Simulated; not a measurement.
# Ta2I4O2, r2SCAN: a self-consistent calculation at fixed positions

Program: an electronic-structure code (development build), plane waves with its own PAW datasets. The cell is a slab in vacuum. It was generated, and needn't be a real material.

## Input

Lengths are in Å, energies in eV and positions fractional. Keys for the starting density, mixing and convergence are left out.

```yaml
crystal:
  lattice:
    - [7.637834, 0.0, 0.0]
    - [0.135144, 3.891132, 0.0]
    - [0.0, 0.0, 17.100202]
  atoms:
    - { symbol: Ta, position: [0.964417, 0.420938, 0.374186] }
    - { symbol: Ta, position: [0.56443, 0.415065, 0.37329] }
    - { symbol: I, position: [0.976276, 0.044673, 0.054235] }
    - { symbol: I, position: [0.238459, 0.496669, 0.25773] }
    - { symbol: I, position: [0.459069, 0.062871, 0.075455] }
    - { symbol: I, position: [0.760357, 0.474596, 0.247605] }
    - { symbol: O, position: [0.971402, 0.936178, 0.377548] }
    - { symbol: O, position: [0.563844, 0.92207, 0.371485] }
kpoints:
  mp_grid: { grid: [3, 5, 1], shift: [0.0, 0.0, 0.0] }
magnetization:
  spin_polarized: false
scf:
  occupations: { method: fermi_dirac, width: 0.047 }
  lower_state_search: "off"
hamiltonian:
  pseudopotentials: { kind: paw }
  xc: r2scan
basis:
  ecutwfc: 500
```

## Result

- Free energy: -51136.9922 eV per cell, -6392.1240 eV per atom (its zero depends on the PAW datasets)
- Energy extrapolated to zero smearing: -51136.9749 eV per cell
- Valence electrons: 106
- k-points at the start of the run: 8
- Spin: not polarised

Electrons near each atom are the smooth valence density's integral over a sphere (radii in Å: Ta 1.40, I 1.40, O 0.95). The spheres may overlap, only waves up to 11 Å⁻¹ are summed, and the values aren't ionic charges.

| Atom | Electrons |
|---|---|
| Ta 1 | 11.33 |
| Ta 2 | 11.31 |
| I 3 | 14.90 |
| I 4 | 15.05 |
| I 5 | 14.90 |
| I 6 | 15.15 |
| O 7 | 5.78 |
| O 8 | 5.78 |

Long-wave Fourier components of the smooth valence density, as the integral over the cell of the density times exp(-iG·r), in electrons:

| h k l | d, Å | Re | Im |
|---|---|---|---|
| 0 0 1 | 17.100 | 4.11 | -72.9 |
| 0 0 2 | 8.550 | -10.5 | 13.3 |
| 1 0 0 | 7.633 | 3.49 | 8.77 |
| 1 0 1 | 6.970 | 6.29 | -8.55 |
| 1 0 -1 | 6.970 | -6.01 | -6.72 |
| 0 0 3 | 5.700 | 34.3 | -19.9 |
| 1 0 2 | 5.694 | -7.99 | 2.97 |
| 1 0 -2 | 5.694 | 11.0 | -3.77 |
| 1 0 3 | 4.567 | 9.64 | 6.42 |
| 1 0 -3 | 4.567 | 0.60 | 2.12 |
| 0 0 4 | 4.275 | -4.50 | -27.4 |
| 0 1 0 | 3.891 | -6.18 | -14.0 |
| 2 0 0 | 3.817 | 18.9 | 5.06 |
| 0 1 1 | 3.794 | 16.5 | 13.6 |

This state isn't known to be the ground state.
